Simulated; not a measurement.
# Ga2N2, PBE: a self-consistent calculation at fixed positions

Program: an electronic-structure code (development build), plane waves with its own PAW datasets. The cell is strained, with displaced atoms. It was generated, and needn't be a real material.

## Input

Lengths are in Å, energies in eV and positions fractional. Keys for the starting density, mixing and convergence are left out.

```yaml
crystal:
  lattice:
    - [1.554513, 2.669448, -0.001645]
    - [-1.54671, 2.664943, -0.002574]
    - [0.001508, -0.003957, 5.041508]
  atoms:
    - { symbol: Ga, position: [0.346987, 0.327236, 0.983877] }
    - { symbol: Ga, position: [0.696164, 0.6385, 0.501994] }
    - { symbol: "N", position: [0.357371, 0.294268, 0.393704] }
    - { symbol: "N", position: [0.632052, 0.711076, 0.930934] }
kpoints:
  mp_grid: { grid: [7, 7, 4], shift: [0.0, 0.5, 0.0] }
magnetization:
  spin_polarized: false
scf:
  occupations: { method: fermi_dirac }
  lower_state_search: "off"
hamiltonian:
  pseudopotentials: { kind: paw }
  xc: pbe
basis:
  ecutwfc: 420
```

## Result

- Free energy: -8334.3385 eV per cell, -2083.5846 eV per atom (its zero depends on the PAW datasets)
- Energy extrapolated to zero smearing: -8334.3385 eV per cell
- Valence electrons: 36
- k-points at the start of the run: 99
- Spin: not polarised

Electrons near each atom are the smooth valence density's integral over a sphere (radii in Å: Ga 1.40, N 1.02). The spheres may overlap, only waves up to 11 Å⁻¹ are summed, and the values aren't ionic charges.

| Atom | Electrons |
|---|---|
| Ga 1 | 13.70 |
| Ga 2 | 13.20 |
| N 3 | 5.12 |
| N 4 | 5.28 |

Long-wave Fourier components of the smooth valence density, as its integral over the cell times exp(-iG·r), in electrons:

| h k l | d, Å | Re | Im |
|---|---|---|---|
| 0 0 1 | 5.042 | 0.47 | 0.35 |
| 1 0 0 | 2.684 | -11.9 | 0.91 |
| 0 1 0 | 2.678 | -11.1 | -0.96 |
| 1 1 0 | 2.667 | -11.8 | 0.15 |
| 0 0 2 | 2.521 | 18.9 | 6.64 |
| 1 0 -1 | 2.370 | -0.58 | -10.1 |
| 1 0 1 | 2.369 | -3.86 | -10.5 |
| 0 1 -1 | 2.366 | 3.57 | -8.14 |
| 0 1 1 | 2.364 | -0.75 | -8.65 |
| 1 1 -1 | 2.359 | -1.48 | 9.94 |
| 1 1 1 | 2.356 | 2.00 | 9.77 |
| 1 0 -2 | 1.838 | -8.46 | 4.14 |
| 1 0 2 | 1.837 | -5.30 | -1.23 |
| 0 1 -2 | 1.837 | -9.21 | 1.35 |

This state isn't known to be the ground state.
